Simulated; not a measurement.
# H8Ba4, r2SCAN: a self-consistent calculation at fixed positions

Program: an electronic-structure code (development build), plane waves with its own PAW datasets. The cell is strained, with displaced atoms. It was generated, and needn't be a real material.

## Input

Lengths are in Å, energies in eV and positions fractional. Keys for the starting density, mixing and convergence are left out.

```yaml
crystal:
  lattice:
    - [7.172646, 0.046615, -0.085097]
    - [0.028606, 4.186771, 0.053343]
    - [-0.098453, 0.100568, 7.945254]
  atoms:
    - { symbol: H, position: [0.051231, 0.235529, 0.176392] }
    - { symbol: H, position: [0.461321, 0.727544, 0.671877] }
    - { symbol: H, position: [0.558517, 0.230202, 0.330838] }
    - { symbol: H, position: [0.954687, 0.755402, 0.818404] }
    - { symbol: Ba, position: [0.257823, 0.26157, 0.901437] }
    - { symbol: Ba, position: [0.259511, 0.72658, 0.369018] }
    - { symbol: Ba, position: [0.766367, 0.234715, 0.614866] }
    - { symbol: Ba, position: [0.723504, 0.766724, 0.103395] }
    - { symbol: H, position: [0.650333, 0.246825, 0.902487] }
    - { symbol: H, position: [0.868761, 0.759029, 0.440922] }
    - { symbol: H, position: [0.141049, 0.249959, 0.592122] }
    - { symbol: H, position: [0.379331, 0.700356, 0.087201] }
kpoints:
  mp_grid: { grid: [3, 4, 3], shift: [0.0, 0.0, 0.0] }
magnetization:
  spin_polarized: false
scf:
  occupations: { method: fermi_dirac, width: 0.0343 }
  lower_state_search: "off"
hamiltonian:
  pseudopotentials: { kind: paw }
  xc: r2scan
basis:
  ecutwfc: 500
```

## Result

- Free energy: -23992.3621 eV per cell, -1999.3635 eV per atom (its zero depends on the PAW datasets)
- Energy extrapolated to zero smearing: -23992.3621 eV per cell
- Valence electrons: 48
- k-points at the start of the run: 19
- Spin: not polarised

Electrons near each atom are the smooth valence density's integral over a sphere (radii in Å: H 0.66, Ba 1.40). The spheres may overlap, only waves up to 11 Å⁻¹ are summed, and the values aren't ionic charges.

| Atom | Electrons |
|---|---|
| H 1 | 0.61 |
| H 2 | 0.60 |
| H 3 | 0.61 |
| H 4 | 0.61 |
| Ba 5 | 7.33 |
| Ba 6 | 7.32 |
| Ba 7 | 7.34 |
| Ba 8 | 7.33 |
| H 9 | 0.66 |
| H 10 | 0.64 |
| H 11 | 0.63 |
| H 12 | 0.68 |

Long-wave Fourier components of the smooth valence density, as its integral over the cell times exp(-iG·r), in electrons:

| h k l | d, Å | Re | Im |
|---|---|---|---|
| 0 0 1 | 7.942 | 1.20 | -0.46 |
| 1 0 0 | 7.170 | -1.32 | 0.08 |
| 1 0 -1 | 5.388 | -0.45 | -2.05 |
| 1 0 1 | 5.258 | -3.56 | 0.65 |
| 0 1 0 | 4.186 | -0.23 | -0.10 |
| 0 0 2 | 3.971 | 3.00 | -0.31 |
| 0 1 1 | 3.743 | 10.8 | 0.34 |
| 0 1 -1 | 3.664 | -10.5 | -0.04 |
| 1 1 0 | 3.637 | 0.36 | 0.89 |
| 1 -1 0 | 3.593 | 0.44 | 3.52 |
| 2 0 0 | 3.585 | -15.2 | 0.26 |
| 1 0 -2 | 3.510 | -13.8 | 0.98 |
| 1 0 2 | 3.438 | 13.1 | 0.52 |
| 1 1 1 | 3.319 | -10.5 | -0.34 |

This state isn't known to be the ground state.
